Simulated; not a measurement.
# Cs2YCl6Na, PBE: a self-consistent calculation at fixed positions

Program: an electronic-structure code (development build), plane waves with its own PAW datasets. The cell is strained, with displaced atoms. It was generated, and needn't be a real material.

## Input

Lengths are in Å, energies in eV and positions fractional. Keys for the starting density, mixing and convergence are left out.

```yaml
crystal:
  lattice:
    - [0.145248, 5.451986, 5.423184]
    - [5.446632, 0.081671, 5.486762]
    - [5.434927, 5.503859, 0.093376]
  atoms:
    - { symbol: Cs, position: [0.261427, 0.250948, 0.235139] }
    - { symbol: Cs, position: [0.774605, 0.726575, 0.747383] }
    - { symbol: "Y", position: [0.969284, 0.023825, 0.019033] }
    - { symbol: Cl, position: [0.773462, 0.236361, 0.260303] }
    - { symbol: Cl, position: [0.240942, 0.771131, 0.238332] }
    - { symbol: Cl, position: [0.223224, 0.784463, 0.746628] }
    - { symbol: Cl, position: [0.762495, 0.255498, 0.746115] }
    - { symbol: Cl, position: [0.250661, 0.233695, 0.747107] }
    - { symbol: Cl, position: [0.776384, 0.749601, 0.231899] }
    - { symbol: Na, position: [0.478904, 0.518814, 0.508496] }
kpoints:
  mp_grid: { grid: [3, 3, 3], shift: [0.5, 0.0, 0.0] }
magnetization:
  spin_polarized: false
scf:
  occupations: { method: fermi_dirac }
  lower_state_search: "off"
hamiltonian:
  pseudopotentials: { kind: paw }
  xc: pbe
basis:
  ecutwfc: 420
```

## Result

- Free energy: -23174.9135 eV per cell, -2317.4914 eV per atom (its zero depends on the PAW datasets)
- Energy extrapolated to zero smearing: -23174.9135 eV per cell
- Valence electrons: 80
- k-points at the start of the run: 14
- Spin: not polarised

Electrons near each atom are the smooth valence density's integral over a sphere (radii in Å: Cs 1.40, Y 1.40, Cl 1.28, Na 1.40). The spheres may overlap, only waves up to 11 Å⁻¹ are summed, and the values aren't ionic charges.

| Atom | Electrons |
|---|---|
| Cs 1 | 6.68 |
| Cs 2 | 6.68 |
| Y 3 | 8.88 |
| Cl 4 | 6.28 |
| Cl 5 | 6.24 |
| Cl 6 | 6.24 |
| Cl 7 | 6.24 |
| Cl 8 | 6.24 |
| Cl 9 | 6.25 |
| Na 10 | 8.24 |

Long-wave Fourier components of the smooth valence density, as its integral over the cell times exp(-iG·r), in electrons:

| h k l | d, Å | Re | Im |
|---|---|---|---|
| 1 1 1 | 6.364 | 1.57 | -0.27 |
| 0 1 0 | 6.237 | 2.64 | -0.48 |
| 0 0 1 | 6.218 | 1.45 | -0.42 |
| 1 0 0 | 6.139 | 4.78 | 0.34 |
| 1 0 1 | 5.436 | 15.2 | 1.15 |
| 1 1 0 | 5.407 | 15.4 | -0.37 |
| 0 1 1 | 5.365 | 15.1 | -3.08 |
| 1 1 2 | 3.866 | 13.2 | 0.45 |
| 1 2 1 | 3.865 | 13.2 | -2.57 |
| 2 1 1 | 3.843 | 13.1 | 0.95 |
| 0 1 -1 | 3.824 | 13.1 | 0.43 |
| 1 -1 0 | 3.772 | 12.8 | -0.19 |
| 1 0 -1 | 3.754 | 12.7 | 2.44 |
| 2 1 2 | 3.308 | -2.66 | -0.13 |

This state isn't known to be the ground state.
